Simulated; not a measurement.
# BIn2, PBE: a self-consistent calculation at fixed positions

Program: an electronic-structure code (development build), plane waves with its own PAW datasets. The cell is a known structure type with other elements put in, then strained and with its atoms displaced. It was generated, and needn't be a real material.

## Input

Lengths are in Å, energies in eV and positions fractional. Keys for the starting density, mixing and convergence are left out.

```yaml
crystal:
  lattice:
    - [3.910864, -0.058228, 0.016696]
    - [-2.005859, 3.354766, 0.032344]
    - [0.026175, 0.073664, 6.029785]
  atoms:
    - { symbol: B, position: [0.025508, 0.08631, 0.008513] }
    - { symbol: In, position: [0.252803, 0.610492, 0.234581] }
    - { symbol: In, position: [0.637589, 0.355546, 0.767467] }
kpoints:
  mp_grid: { grid: [5, 5, 3], shift: [0.5, 0.5, 0.0] }
magnetization:
  spin_polarized: false
scf:
  occupations: { method: fermi_dirac }
  lower_state_search: "off"
hamiltonian:
  pseudopotentials: { kind: paw }
  xc: pbe
basis:
  ecutwfc: 420
```

## Result

- Free energy: -11348.8528 eV per cell, -3782.9509 eV per atom (its zero depends on the PAW datasets)
- Energy extrapolated to zero smearing: -11348.8236 eV per cell
- Valence electrons: 29
- k-points at the start of the run: 38
- Spin: not polarised

Electrons near each atom are the smooth valence density's integral over a sphere (radii in Å: B 1.15, In 1.40). The spheres may overlap, only waves up to 11 Å⁻¹ are summed, and the values aren't ionic charges.

| Atom | Electrons |
|---|---|
| B 1 | 2.39 |
| In 2 | 11.37 |
| In 3 | 11.31 |

Long-wave Fourier components of the smooth valence density, as its integral over the cell times exp(-iG·r), in electrons:

| h k l | d, Å | Re | Im |
|---|---|---|---|
| 0 0 1 | 6.028 | 4.76 | -0.15 |
| 1 -1 0 | 3.415 | -5.38 | -1.06 |
| 1 0 0 | 3.326 | -3.89 | -2.22 |
| 0 1 0 | 3.324 | -9.98 | -2.04 |
| 0 0 2 | 3.014 | -13.4 | 0.04 |
| 1 -1 -1 | 2.977 | -12.5 | -2.84 |
| 1 -1 1 | 2.966 | 13.7 | 3.36 |
| 0 1 1 | 2.942 | 10.5 | 0.21 |
| 1 0 1 | 2.937 | -12.2 | -5.02 |
| 1 0 -1 | 2.888 | 13.4 | 4.31 |
| 0 1 -1 | 2.881 | -10.3 | -1.88 |
| 1 -1 -2 | 2.265 | 3.02 | 0.94 |
| 0 1 2 | 2.261 | 9.68 | 0.54 |
| 1 0 2 | 2.256 | 2.24 | 0.38 |

This state isn't known to be the ground state.
